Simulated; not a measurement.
# Zr2Pd6Si6, BLYP: a self-consistent calculation at fixed positions

Program: an electronic-structure code (development build), plane waves with its own PAW datasets. The cell is strained, with displaced atoms. It was generated, and needn't be a real material.

## Input

Lengths are in Å, energies in eV and positions fractional. Keys for the starting density, mixing and convergence are left out.

```yaml
crystal:
  lattice:
    - [3.743683, 0.14517, 0.011404]
    - [1.575787, -7.641555, -0.138026]
    - [-0.021054, -0.130114, -7.246979]
  atoms:
    - { symbol: Zr, position: [0.013163, 0.959869, 0.743707] }
    - { symbol: Zr, position: [0.975193, 0.050238, 0.248415] }
    - { symbol: Pd, position: [0.171179, 0.649486, 0.463082] }
    - { symbol: Pd, position: [0.800991, 0.359128, 0.972936] }
    - { symbol: Pd, position: [0.807877, 0.345592, 0.533984] }
    - { symbol: Pd, position: [0.172994, 0.656466, 0.048111] }
    - { symbol: Pd, position: [0.667556, 0.672578, 0.750122] }
    - { symbol: Pd, position: [0.341245, 0.333285, 0.235035] }
    - { symbol: Si, position: [0.446047, 0.126374, 0.981392] }
    - { symbol: Si, position: [0.532344, 0.84661, 0.46151] }
    - { symbol: Si, position: [0.56945, 0.84521, 0.027906] }
    - { symbol: Si, position: [0.401214, 0.147889, 0.534559] }
    - { symbol: Si, position: [0.266759, 0.468902, 0.752815] }
    - { symbol: Si, position: [0.747846, 0.540362, 0.264013] }
kpoints:
  mp_grid: { grid: [5, 3, 3], shift: [0.5, 0.5, 0.0] }
magnetization:
  spin_polarized: false
scf:
  occupations: { method: methfessel_paxton, width: 0.0168 }
  lower_state_search: "off"
hamiltonian:
  pseudopotentials: { kind: paw }
  xc: blyp
basis:
  ecutwfc: 420
```

## Result

- Free energy: -54160.0560 eV per cell, -3868.5754 eV per atom (its zero depends on the PAW datasets)
- Energy extrapolated to zero smearing: -54160.0559 eV per cell
- Valence electrons: 156
- k-points at the start of the run: 23
- Spin: not polarised

Electrons near each atom are the smooth valence density's integral over a sphere (radii in Å: Zr 1.40, Pd 1.40, Si 1.40). The spheres may overlap, only waves up to 11 Å⁻¹ are summed, and the values aren't ionic charges.

| Atom | Electrons |
|---|---|
| Zr 1 | 10.12 |
| Zr 2 | 10.13 |
| Pd 3 | 17.72 |
| Pd 4 | 17.57 |
| Pd 5 | 17.61 |
| Pd 6 | 17.66 |
| Pd 7 | 17.73 |
| Pd 8 | 17.73 |
| Si 9 | 3.84 |
| Si 10 | 3.88 |
| Si 11 | 3.97 |
| Si 12 | 3.78 |
| Si 13 | 3.62 |
| Si 14 | 3.79 |

Long-wave Fourier components of the smooth valence density, as its integral over the cell times exp(-iG·r), in electrons:

| h k l | d, Å | Re | Im |
|---|---|---|---|
| 0 1 0 | 7.693 | -33.4 | 0.93 |
| 0 0 1 | 7.243 | 0.98 | -2.61 |
| 0 1 1 | 5.372 | -19.1 | 1.29 |
| 0 1 -1 | 5.181 | 17.0 | -2.06 |
| 0 2 0 | 3.847 | -17.4 | -0.13 |
| 1 0 0 | 3.696 | 15.6 | 2.00 |
| 0 0 2 | 3.622 | 9.67 | -5.61 |
| 1 1 0 | 3.568 | 21.2 | 1.42 |
| 0 2 1 | 3.449 | 3.72 | 2.97 |
| 0 2 -1 | 3.347 | -2.60 | 1.37 |
| 0 1 2 | 3.324 | -23.0 | 0.23 |
| 1 0 -1 | 3.309 | 25.3 | 0.86 |
| 1 0 1 | 3.275 | -28.5 | -0.85 |
| 0 1 -2 | 3.232 | -18.7 | -2.00 |

This state isn't known to be the ground state.
